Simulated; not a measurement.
# La4Pd4Pb2, a composed functional: a self-consistent calculation at fixed positions

Program: an electronic-structure code (development build), plane waves with its own PAW datasets. The cell is a known structure type with other elements put in, at an estimated volume. It was generated, and needn't be a real material.

## Input

Lengths are in Å, energies in eV and positions fractional. Keys for the starting density, mixing and convergence are left out.

```yaml
crystal:
  lattice:
    - [8.10300293, 0.0, 0.0]
    - [0.0, 8.10300293, 0.0]
    - [0.0, 0.0, 3.79719592]
  atoms:
    - { symbol: La, position: [0.1692, 0.6692, 0.5] }
    - { symbol: La, position: [0.3308, 0.1692, 0.5] }
    - { symbol: La, position: [0.8308, 0.3308, 0.5] }
    - { symbol: La, position: [0.6692, 0.8308, 0.5] }
    - { symbol: Pd, position: [0.3711, 0.8711, 0.0] }
    - { symbol: Pd, position: [0.1289, 0.3711, 0.0] }
    - { symbol: Pd, position: [0.6289, 0.1289, 0.0] }
    - { symbol: Pd, position: [0.8711, 0.6289, 0.0] }
    - { symbol: Pb, position: [0.0, 0.0, 0.0] }
    - { symbol: Pb, position: [0.5, 0.5, 0.0] }
kpoints:
  mp_grid: { grid: [3, 3, 5], shift: [0.5, 0.5, 0.0] }
magnetization:
  spin_polarized: false
scf:
  occupations: { method: cold, width: 0.0547 }
  lower_state_search: "off"
hamiltonian:
  pseudopotentials: { kind: paw }
  xc: { exchange: rpw86, correlation: none }
basis:
  ecutwfc: 420
```

## Result

- Free energy: -76403.0694 eV per cell, -7640.3069 eV per atom (its zero depends on the PAW datasets)
- Energy extrapolated to zero smearing: -76403.0686 eV per cell
- Valence electrons: 144
- k-points at the start of the run: 9
- Spin: not polarised

Electrons near each atom are the smooth valence density's integral over a sphere (radii in Å: La 1.40, Pd 1.40, Pb 1.40). The spheres may overlap, only waves up to 11 Å⁻¹ are summed, and the values aren't ionic charges.

| Atom | Electrons |
|---|---|
| La 1 | 8.27 |
| La 2 | 8.27 |
| La 3 | 8.27 |
| La 4 | 8.27 |
| Pd 5 | 17.37 |
| Pd 6 | 17.37 |
| Pd 7 | 17.37 |
| Pd 8 | 17.37 |
| Pb 9 | 12.12 |
| Pb 10 | 12.12 |

Long-wave Fourier components of the smooth valence density, as its integral over the cell times exp(-iG·r), in electrons:

| h k l | d, Å | Re | Im |
|---|---|---|---|
| 1 1 0 | 5.730 | -14.6 | 0.00 |
| 1 -1 0 | 5.730 | -14.6 | 0.00 |
| 0 2 0 | 4.051 | 3.99 | 0.00 |
| 2 0 0 | 4.051 | 3.99 | 0.00 |
| 0 0 1 | 3.797 | 50.9 | 0.00 |
| 1 2 0 | 3.624 | 22.8 | 0.00 |
| 1 -2 0 | 3.624 | -22.8 | 0.00 |
| 2 1 0 | 3.624 | -22.8 | 0.00 |
| 2 -1 0 | 3.624 | 22.8 | 0.00 |
| 1 1 1 | 3.165 | -3.29 | 0.00 |
| 1 1 -1 | 3.165 | -3.29 | 0.00 |
| 1 -1 1 | 3.165 | -3.29 | 0.00 |
| 1 -1 -1 | 3.165 | -3.29 | 0.00 |
| 2 2 0 | 2.865 | 18.5 | 0.00 |

This state isn't known to be the ground state.
